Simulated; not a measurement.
# Cu2Fe2I4, a composed functional: a self-consistent calculation at fixed positions

Program: an electronic-structure code (development build), plane waves with its own PAW datasets. The cell is a known structure type with other elements put in, at an estimated volume. It was generated, and needn't be a real material.

## Input

Lengths are in Å, energies in eV and positions fractional. Keys for the starting density, mixing and convergence are left out.

```yaml
crystal:
  lattice:
    - [0.0, 6.24904204, 0.0]
    - [6.24904204, 0.0, 0.0]
    - [3.12452052, 3.12452052, -6.15554258]
  atoms:
    - { symbol: Cu, position: [0.0, 0.0, 0.0] }
    - { symbol: Cu, position: [0.75, 0.25, 0.5] }
    - { symbol: Fe, position: [0.5, 0.5, 0.0] }
    - { symbol: Fe, position: [0.25, 0.75, 0.5] }
    - { symbol: I, position: [0.375, 0.3854, 0.75] }
    - { symbol: I, position: [0.6146, 0.125, 0.25] }
    - { symbol: I, position: [0.875, 0.8646, 0.75] }
    - { symbol: I, position: [0.1354, 0.625, 0.25] }
kpoints:
  mp_grid: { grid: [3, 3, 3], shift: [0.0, 0.0, 0.5] }
magnetization:
  spin_polarized: false
scf:
  occupations: { method: fermi_dirac }
  lower_state_search: "off"
hamiltonian:
  pseudopotentials: { kind: paw }
  xc:
    exchange: { pbe: { weight: 1.0, kappa: 0.595, mu: 0.1325 } }
    correlation: { pbe: { weight: 1.0, beta: 0.0747 } }
basis:
  ecutwfc: 420
```

## Result

- Free energy: -51755.2538 eV per cell, -6469.4067 eV per atom (its zero depends on the PAW datasets)
- Energy extrapolated to zero smearing: -51754.9837 eV per cell
- Valence electrons: 138
- k-points at the start of the run: 6
- Spin: not polarised

Electrons near each atom are the smooth valence density's integral over a sphere (radii in Å: Cu 1.40, Fe 1.40, I 1.40). The spheres may overlap, only waves up to 11 Å⁻¹ are summed, and the values aren't ionic charges.

| Atom | Electrons |
|---|---|
| Cu 1 | 18.29 |
| Cu 2 | 18.29 |
| Fe 3 | 15.38 |
| Fe 4 | 15.38 |
| I 5 | 15.03 |
| I 6 | 15.03 |
| I 7 | 15.03 |
| I 8 | 15.03 |

Long-wave Fourier components of the smooth valence density, as its integral over the cell times exp(-iG·r), in electrons:

| h k l | d, Å | Re | Im |
|---|---|---|---|
| 0 1 0 | 5.572 | 1.73 | -1.73 |
| 0 1 1 | 5.572 | 1.73 | 1.73 |
| 1 0 0 | 5.572 | 1.73 | 1.73 |
| 1 0 1 | 5.572 | 1.73 | -1.73 |
| 1 -1 1 | 3.590 | 56.2 | 46.0 |
| 1 -1 -1 | 3.590 | 56.2 | -46.0 |
| 1 1 0 | 3.590 | 56.2 | 46.0 |
| 1 1 2 | 3.590 | 56.2 | -46.0 |
| 0 1 -1 | 3.430 | 4.16 | 4.16 |
| 1 0 -1 | 3.430 | 4.16 | -4.16 |
| 0 1 2 | 3.430 | 4.16 | -4.16 |
| 1 0 2 | 3.430 | 4.16 | 4.16 |
| 0 2 1 | 3.124 | 11.6 | 0.00 |
| 2 0 1 | 3.124 | 11.6 | 0.00 |

This state isn't known to be the ground state.
